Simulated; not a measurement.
# SnCuO3, HSE06: a self-consistent calculation at fixed positions

Program: an electronic-structure code (development build), plane waves with its own PAW datasets. The cell is a known structure type with other elements put in, at an estimated volume. It was generated, and needn't be a real material.

## Input

Lengths are in Å, energies in eV and positions fractional. Keys for the starting density, mixing and convergence are left out.

```yaml
crystal:
  lattice:
    - [3.82184749, 0.0, 0.0]
    - [0.0, 4.02344973, 0.0]
    - [0.0, 0.0, 3.70241448]
  atoms:
    - { symbol: Sn, position: [0.0, 0.0, 0.0], spin: 0.0 }
    - { symbol: Cu, position: [0.5, 0.5, 0.5], spin: 1.0 }
    - { symbol: O, position: [0.5, 0.5, 0.0], spin: 0.0 }
    - { symbol: O, position: [0.5, 0.0, 0.5], spin: 0.0 }
    - { symbol: O, position: [0.0, 0.5, 0.5], spin: 0.0 }
kpoints:
  mp_grid: { grid: [3, 3, 3], shift: [0, 0, 0] }
magnetization:
  spin_polarized: true
scf:
  occupations: { method: fermi_dirac, width: 0.0323 }
hamiltonian:
  pseudopotentials: { kind: paw }
  xc: hse06
basis:
  ecutwfc: 420
```

## Result

The hybrid ran on the mesh above. Its free energy and density were then corrected to a 5×5×5 mesh, by adding the change that a PBE run showed between the two meshes.

- Free energy: -14347.3262 eV per cell, -2869.4652 eV per atom (its zero depends on the PAW datasets)
- Valence electrons: 51
- k-points at the start of the run: 8
- Spin: collinear
- Total spin moment of the cell: about 0.3 μB

Electrons near each atom are the smooth valence density's integral over a sphere (radii in Å: Sn 1.40, Cu 1.40, O 0.95). The spheres may overlap, only waves up to 11 Å⁻¹ are summed, and the values aren't ionic charges. The spin moments are the program's own, from other spheres that don't overlap.

| Atom | Electrons | Spin moment, μB |
|---|---|---|
| Sn 1 | 11.68 | 0.05 |
| Cu 2 | 19.80 | 0.06 |
| O 3 | 5.66 | 0.04 |
| O 4 | 5.56 | 0.04 |
| O 5 | 5.60 | 0.05 |

Long-wave Fourier components of the smooth valence density, as its integral over the cell times exp(-iG·r), in electrons:

| h k l | d, Å | Re | Im |
|---|---|---|---|
| 0 1 0 | 4.023 | -11.3 | 0.00 |
| 1 0 0 | 3.822 | -11.2 | 0.00 |
| 0 0 1 | 3.702 | -11.2 | 0.00 |
| 1 1 0 | 2.771 | 17.1 | 0.00 |
| 1 -1 0 | 2.771 | 17.1 | 0.00 |
| 0 1 1 | 2.724 | 16.9 | 0.00 |
| 0 1 -1 | 2.724 | 16.9 | 0.00 |
| 1 0 1 | 2.659 | 16.7 | 0.00 |
| 1 0 -1 | 2.659 | 16.7 | 0.00 |
| 1 1 1 | 2.219 | 4.02 | 0.00 |
| 1 1 -1 | 2.219 | 4.02 | 0.00 |
| 1 -1 1 | 2.219 | 4.02 | 0.00 |
| 1 -1 -1 | 2.219 | 4.02 | 0.00 |
| 0 2 0 | 2.012 | 25.7 | 0.00 |

This state isn't known to be the ground state.
